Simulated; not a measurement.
# H2Ga2Sm2, PBE: a self-consistent calculation at fixed positions

Program: an electronic-structure code (development build), plane waves with its own PAW datasets. The cell is a known structure type with other elements put in, at an estimated volume. It was generated, and needn't be a real material.

## Input

Lengths are in Å, energies in eV and positions fractional. Keys for the starting density, mixing and convergence are left out.

```yaml
crystal:
  lattice:
    - [1.8020831, 3.12129865, 0.0]
    - [-1.8020831, 3.12129865, 0.0]
    - [-1.8020831, 1.04042956, 8.81649909]
  atoms:
    - { symbol: H, position: [0.198, 0.604, 0.594] }
    - { symbol: H, position: [0.802, 0.396, 0.406] }
    - { symbol: Ga, position: [0.3893, 0.2214, 0.1679] }
    - { symbol: Ga, position: [0.6107, 0.7786, 0.8321] }
    - { symbol: Sm, position: [0.11723, 0.76554, 0.35169] }
    - { symbol: Sm, position: [0.88277, 0.23446, 0.64831] }
kpoints:
  mp_grid: { grid: [6, 6, 2], shift: [0.0, 0.0, 0.5] }
magnetization:
  spin_polarized: true
scf:
  occupations: { method: fermi_dirac }
hamiltonian:
  pseudopotentials: { kind: paw }
  xc: pbe
basis:
  ecutwfc: 420
```

## Result

- Free energy: -24085.0947 eV per cell, -4014.1825 eV per atom (its zero depends on the PAW datasets)
- Energy extrapolated to zero smearing: -24084.8950 eV per cell
- Valence electrons: 60
- k-points at the start of the run: 21
- Spin: collinear
- Total spin moment of the cell: about 11.9 μB

Electrons near each atom are the smooth valence density's integral over a sphere (radii in Å: H 0.66, Ga 1.40, Sm 1.40). The spheres may overlap, only waves up to 11 Å⁻¹ are summed, and the values aren't ionic charges. The spin moments are the program's own, from other spheres that don't overlap.

| Atom | Electrons | Spin moment, μB |
|---|---|---|
| H 1 | 0.75 | 0.01 |
| H 2 | 0.75 | 0.01 |
| Ga 3 | 11.97 | 0.04 |
| Ga 4 | 11.97 | 0.04 |
| Sm 5 | 14.16 | 5.17 |
| Sm 6 | 14.16 | 5.17 |

Long-wave Fourier components of the smooth valence density, as its integral over the cell times exp(-iG·r), in electrons:

| h k l | d, Å | Re | Im |
|---|---|---|---|
| 0 0 1 | 8.816 | -6.95 | 0.00 |
| 0 0 2 | 4.408 | -17.2 | 0.00 |
| 1 1 0 | 3.100 | -0.32 | 0.00 |
| 0 1 1 | 3.100 | -0.31 | 0.00 |
| 1 0 0 | 3.100 | -0.32 | 0.00 |
| 0 1 0 | 3.038 | 3.82 | 0.00 |
| 1 0 -1 | 3.038 | 3.82 | 0.00 |
| 1 1 1 | 3.038 | 3.82 | 0.00 |
| 0 0 3 | 2.939 | -1.40 | 0.00 |
| 0 1 2 | 2.823 | -32.0 | 0.00 |
| 1 0 1 | 2.823 | -32.0 | 0.00 |
| 1 1 -1 | 2.823 | -32.0 | 0.00 |
| 0 1 -1 | 2.688 | 4.08 | 0.00 |
| 1 0 -2 | 2.688 | 4.09 | 0.00 |

This state isn't known to be the ground state. An open f shell has many self-consistent states, and a run often ends in a higher one.
